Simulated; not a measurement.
# Bi3CdFe4O12, r2SCAN +U: a self-consistent calculation at fixed positions

Program: an electronic-structure code (development build), plane waves with its own PAW datasets. The cell is a crystal's, with a point defect. It was generated, and needn't be a real material.

## Input

Lengths are in Å, energies in eV and positions fractional. Keys for the starting density, mixing and convergence are left out.

```yaml
crystal:
  lattice:
    - [8.419093, 4.668675, 0.005077]
    - [-2.914783, 4.856462, -0.056643]
    - [0.07982, -3.245834, 4.650329]
  atoms:
    - { symbol: Bi, position: [0.977621, 0.976842, 0.002892] }
    - { symbol: Cd, position: [0.515041, 0.496536, 0.013136] }
    - { symbol: Bi, position: [0.253123, 0.741752, 0.53228] }
    - { symbol: Bi, position: [0.75324, 0.261301, 0.524853] }
    - { symbol: Fe, position: [0.110188, 0.320598, 0.698067], spin: 4.0 }
    - { symbol: Fe, position: [0.635244, 0.835365, 0.678832], spin: -4.0 }
    - { symbol: Fe, position: [0.366435, 0.074373, 0.165326], spin: 4.0 }
    - { symbol: Fe, position: [0.866386, 0.587285, 0.182171], spin: -4.0 }
    - { symbol: O, position: [0.183104, 0.774222, 0.895721] }
    - { symbol: O, position: [0.703982, 0.230264, 0.847474] }
    - { symbol: O, position: [0.453536, 0.880054, 0.848159] }
    - { symbol: O, position: [0.96467, 0.425667, 0.90556] }
    - { symbol: O, position: [0.222782, 0.142711, 0.803818] }
    - { symbol: O, position: [0.761113, 0.738862, 0.902563] }
    - { symbol: O, position: [0.216459, 0.246983, 0.370767] }
    - { symbol: O, position: [0.727736, 0.710742, 0.350216] }
    - { symbol: O, position: [0.015323, 0.932566, 0.34788] }
    - { symbol: O, position: [0.526567, 0.401114, 0.377256] }
    - { symbol: O, position: [0.456933, 0.911413, 0.372228] }
    - { symbol: O, position: [0.950893, 0.412297, 0.362233] }
kpoints:
  mp_grid: { grid: [2, 4, 4], shift: [0.5, 0.5, 0.5] }
magnetization:
  spin_polarized: true
scf:
  occupations: { method: fermi_dirac, width: 0.0253 }
hamiltonian:
  pseudopotentials: { kind: paw }
  xc: r2scan
  hubbard: { projectors: atomic, sites: [{ species: Fe, l: d, u_eff: 1.66 }] }
total_charge: 1
basis:
  ecutwfc: 500
```

## Result

- Free energy: -70268.2501 eV per cell, -3513.4125 eV per atom (its zero depends on the PAW datasets)
- Energy extrapolated to zero smearing: -70268.2458 eV per cell
- Valence electrons: 200
- k-points at the start of the run: 16
- Spin: collinear
- Total spin moment of the cell: about 0.0 μB

Electrons near each atom are the smooth valence density's integral over a sphere (radii in Å: Bi 1.40, Cd 1.40, Fe 1.40, O 0.95). The spheres may overlap, only waves up to 11 Å⁻¹ are summed, and the values aren't ionic charges. The spin moments are the program's own, from other spheres that don't overlap.

| Atom | Electrons | Spin moment, μB |
|---|---|---|
| Bi 1 | 12.77 | 0.00 |
| Cd 2 | 18.46 | 0.00 |
| Bi 3 | 12.81 | 0.00 |
| Bi 4 | 12.64 | 0.00 |
| Fe 5 | 15.97 | 3.43 |
| Fe 6 | 15.68 | -3.70 |
| Fe 7 | 15.77 | 3.57 |
| Fe 8 | 16.46 | -3.22 |
| O 9 | 5.66 | 0.00 |
| O 10 | 5.75 | -0.17 |
| O 11 | 5.71 | 0.00 |
| O 12 | 5.72 | 0.04 |
| O 13 | 5.80 | 0.20 |
| O 14 | 5.76 | -0.15 |
| O 15 | 5.59 | -0.01 |
| O 16 | 5.71 | -0.08 |
| O 17 | 5.76 | -0.01 |
| O 18 | 5.63 | -0.01 |
| O 19 | 5.59 | 0.14 |
| O 20 | 5.66 | -0.13 |

Long-wave Fourier components of the smooth valence density, as its integral over the cell times exp(-iG·r), in electrons:

| h k l | d, Å | Re | Im |
|---|---|---|---|
| 1 0 0 | 9.091 | -1.03 | 5.97 |
| 0 1 -1 | 4.871 | -5.05 | -0.83 |
| 1 0 -1 | 4.804 | -4.68 | 1.02 |
| 0 1 0 | 4.784 | -2.47 | 2.99 |
| 1 -1 0 | 4.638 | 5.82 | -8.78 |
| 0 0 1 | 4.622 | 8.15 | 2.04 |
| 1 1 -1 | 4.566 | 3.41 | -1.66 |
| 2 0 0 | 4.546 | 3.01 | -2.37 |
| 1 -1 1 | 4.065 | -17.3 | -28.8 |
| 2 0 -1 | 3.951 | -14.6 | 34.3 |
| 1 1 0 | 3.920 | -15.6 | -29.7 |
| 2 -1 0 | 3.689 | -4.36 | 6.21 |
| 1 0 1 | 3.664 | -0.56 | 3.42 |
| 2 1 -1 | 3.581 | -11.9 | 12.0 |

A later search on this cell and these settings reached a state 7.7 meV per atom lower, so the state above isn't the ground state.
